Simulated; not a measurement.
# Bi2Zr, LDA: a self-consistent calculation at fixed positions

Program: an electronic-structure code (development build), plane waves with its own PAW datasets. The cell is a crystal's, with a point defect. It was generated, and needn't be a real material.

## Input

Lengths are in Å, energies in eV and positions fractional. Keys for the starting density, mixing and convergence are left out.

```yaml
crystal:
  lattice:
    - [7.910788, 0.100701, 0.144853]
    - [0.050351, 3.827295, 0.02963]
    - [0.072427, 0.02963, 3.770675]
  atoms:
    - { symbol: Bi, position: [0.023695, 0.033253, 0.989155] }
    - { symbol: Bi, position: [0.466872, 0.98245, 0.941479] }
    - { symbol: Zr, position: [0.754833, 0.335829, 0.457028] }
kpoints:
  mp_grid: { grid: [3, 5, 5], shift: [0.5, 0.0, 0.5] }
magnetization:
  spin_polarized: false
scf:
  occupations: { method: fermi_dirac }
hamiltonian:
  pseudopotentials: { kind: paw }
  xc: lda
basis:
  ecutwfc: 420
```

## Result

- Free energy: -28248.1535 eV per cell, -9416.0512 eV per atom (its zero depends on the PAW datasets)
- Energy extrapolated to zero smearing: -28248.0939 eV per cell
- Valence electrons: 42
- k-points at the start of the run: 38
- Spin: not polarised

Electrons near each atom are the smooth valence density's integral over a sphere (radii in Å: Bi 1.40, Zr 1.40). The spheres may overlap, only waves up to 11 Å⁻¹ are summed, and the values aren't ionic charges.

| Atom | Electrons |
|---|---|
| Bi 1 | 12.81 |
| Bi 2 | 12.74 |
| Zr 3 | 9.78 |

Long-wave Fourier components of the smooth valence density, as its integral over the cell times exp(-iG·r), in electrons:

| h k l | d, Å | Re | Im |
|---|---|---|---|
| 1 0 0 | 7.905 | 0.47 | 5.79 |
| 2 0 0 | 3.952 | 11.2 | 1.59 |
| 0 1 0 | 3.826 | 15.7 | -7.37 |
| 0 0 1 | 3.768 | 11.8 | 2.21 |
| 1 1 0 | 3.479 | 5.76 | -9.63 |
| 1 0 1 | 3.452 | 3.03 | -12.2 |
| 1 -1 0 | 3.410 | -5.90 | -3.47 |
| 1 0 -1 | 3.353 | -2.03 | -6.66 |
| 2 1 0 | 2.785 | 15.6 | 4.51 |
| 2 0 1 | 2.780 | 17.4 | 4.56 |
| 2 -1 0 | 2.715 | 15.9 | -3.09 |
| 0 1 1 | 2.705 | 14.4 | 7.18 |
| 2 0 -1 | 2.678 | 18.0 | -3.73 |
| 0 1 -1 | 2.665 | 16.8 | -0.12 |

This state isn't known to be the ground state.
